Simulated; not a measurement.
# H8, a composed functional: a self-consistent calculation at fixed positions

Program: an electronic-structure code (development build), plane waves with its own PAW datasets. The cell is strained, with displaced atoms. It was generated, and needn't be a real material.

## Input

Lengths are in Å, energies in eV and positions fractional. Keys for the starting density, mixing and convergence are left out.

```yaml
crystal:
  lattice:
    - [5.072053, 0.006877, -5.065371]
    - [-0.00051, 5.082078, -0.007387]
    - [5.075342, -0.007896, 5.06866]
  atoms:
    - { symbol: H, position: [0.011776, 0.98257, 0.005134] }
    - { symbol: H, position: [0.458118, 0.995389, 0.495849] }
    - { symbol: H, position: [0.990777, 0.012873, 0.497871] }
    - { symbol: H, position: [0.514066, 0.005706, 0.993242] }
    - { symbol: H, position: [0.214289, 0.490879, 0.239714] }
    - { symbol: H, position: [0.742312, 0.449724, 0.710799] }
    - { symbol: H, position: [0.22894, 0.510296, 0.735268] }
    - { symbol: H, position: [0.739971, 0.502428, 0.278156] }
kpoints:
  mp_grid: { grid: [3, 4, 3], shift: [0.5, 0.0, 0.0] }
magnetization:
  spin_polarized: false
scf:
  occupations: { method: fermi_dirac }
  lower_state_search: "off"
hamiltonian:
  pseudopotentials: { kind: paw }
  xc:
    exchange: { pbe: { weight: 1.0, kappa: 1.204, mu: 0.1638 } }
    correlation: { pbe: { weight: 1.0, beta: 0.0851 } }
basis:
  ecutwfc: 420
```

## Result

- Free energy: -101.5007 eV per cell, -12.6876 eV per atom (its zero depends on the PAW datasets)
- Energy extrapolated to zero smearing: -101.2884 eV per cell
- Valence electrons: 8
- k-points at the start of the run: 19
- Spin: not polarised

Electrons near each atom are the smooth valence density's integral over a sphere (radii in Å: H 0.66). The spheres may overlap, only waves up to 11 Å⁻¹ are summed, and the values aren't ionic charges.

| Atom | Electrons |
|---|---|
| H 1 | 0.39 |
| H 2 | 0.39 |
| H 3 | 0.39 |
| H 4 | 0.40 |
| H 5 | 0.39 |
| H 6 | 0.39 |
| H 7 | 0.39 |
| H 8 | 0.39 |

Long-wave Fourier components of the smooth valence density, as its integral over the cell times exp(-iG·r), in electrons:

| h k l | d, Å | Re | Im |
|---|---|---|---|
| 0 0 1 | 7.173 | -0.41 | -0.04 |
| 1 0 0 | 7.168 | 0.25 | -0.15 |
| 0 1 0 | 5.082 | 0.04 | -0.22 |
| 1 0 1 | 5.074 | 0.01 | -0.27 |
| 1 0 -1 | 5.067 | -0.02 | -0.03 |
| 0 1 -1 | 4.151 | 0.19 | 0.11 |
| 1 1 0 | 4.150 | 0.07 | -0.10 |
| 0 1 1 | 4.142 | 0.48 | 0.17 |
| 1 -1 0 | 4.142 | -0.42 | -0.17 |
| 1 1 -1 | 3.594 | -0.01 | 0.27 |
| 1 -1 1 | 3.591 | -0.02 | -0.05 |
| 1 1 1 | 3.590 | -0.18 | 0.84 |
| 0 0 2 | 3.586 | 0.15 | -0.23 |
| 2 0 0 | 3.584 | -0.02 | -0.40 |

This state isn't known to be the ground state.
